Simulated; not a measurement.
# S4BeMo2, r2SCAN with spin-orbit coupling: a self-consistent calculation at fixed positions

Program: an electronic-structure code (development build), plane waves with its own PAW datasets. The cell is a known structure type with other elements put in, then strained and with its atoms displaced. It was generated, and needn't be a real material.

## Input

Lengths are in Å, energies in eV and positions fractional. Keys for the starting density, mixing and convergence are left out.

```yaml
crystal:
  lattice:
    - [0.042092, 3.174683, -0.031864]
    - [5.754775, 0.07738, 0.059597]
    - [-2.628163, 1.609886, -5.466014]
  atoms:
    - { symbol: S, position: [0.410766, 0.011326, 0.259069] }
    - { symbol: S, position: [0.643395, 0.03964, 0.731343] }
    - { symbol: Be, position: [0.948057, 0.969649, 0.997059] }
    - { symbol: S, position: [0.850065, 0.501915, 0.215641] }
    - { symbol: S, position: [0.031108, 0.525893, 0.774907] }
    - { symbol: Mo, position: [0.305489, 0.715991, 0.528778] }
    - { symbol: Mo, position: [0.789705, 0.303924, 0.510802] }
kpoints:
  mp_grid: { grid: [6, 4, 4], shift: [0.5, 0.0, 0.0] }
magnetization:
  noncollinear: true
  spin_orbit: true
scf:
  occupations: { method: gaussian, width: 0.0517 }
hamiltonian:
  pseudopotentials: { kind: paw_fr }
  xc: r2scan
basis:
  ecutwfc: 500
```

## Result

- Free energy: -13639.7816 eV per cell, -1948.5402 eV per atom (its zero depends on the PAW datasets)
- Energy extrapolated to zero smearing: -13639.7793 eV per cell
- Valence electrons: 54
- k-points at the start of the run: 48
- Spin: spinor wavefunctions, with every site's spin moment under 0.01 μB

Electrons near each atom are the smooth valence density's integral over a sphere (radii in Å: S 1.32, Be 1.31, Mo 1.40). The spheres may overlap, only waves up to 11 Å⁻¹ are summed, and the values aren't ionic charges.

| Atom | Electrons |
|---|---|
| S 1 | 5.82 |
| S 2 | 5.77 |
| Be 3 | 2.16 |
| S 4 | 5.69 |
| S 5 | 6.24 |
| Mo 6 | 13.38 |
| Mo 7 | 13.59 |

Long-wave Fourier components of the smooth valence density, as its integral over the cell times exp(-iG·r), in electrons:

| h k l | d, Å | Re | Im |
|---|---|---|---|
| 0 0 1 | 5.421 | -20.4 | 2.86 |
| 0 1 0 | 5.148 | -5.04 | -0.02 |
| 0 1 -1 | 5.016 | 5.96 | 1.09 |
| 0 1 1 | 3.104 | 2.61 | -0.47 |
| 1 0 1 | 3.063 | 2.16 | 1.43 |
| 1 0 0 | 3.028 | -0.08 | 2.76 |
| 0 1 -2 | 3.018 | -5.38 | -0.66 |
| 0 2 -1 | 2.875 | 11.4 | 0.52 |
| 1 1 0 | 2.809 | 6.85 | -4.74 |
| 1 -1 1 | 2.748 | 7.70 | -5.92 |
| 0 0 2 | 2.711 | 5.22 | -3.94 |
| 0 2 0 | 2.574 | -3.18 | -0.34 |
| 1 1 1 | 2.530 | -15.8 | 6.07 |
| 0 2 -2 | 2.508 | -16.2 | 0.99 |

This state isn't known to be the ground state.
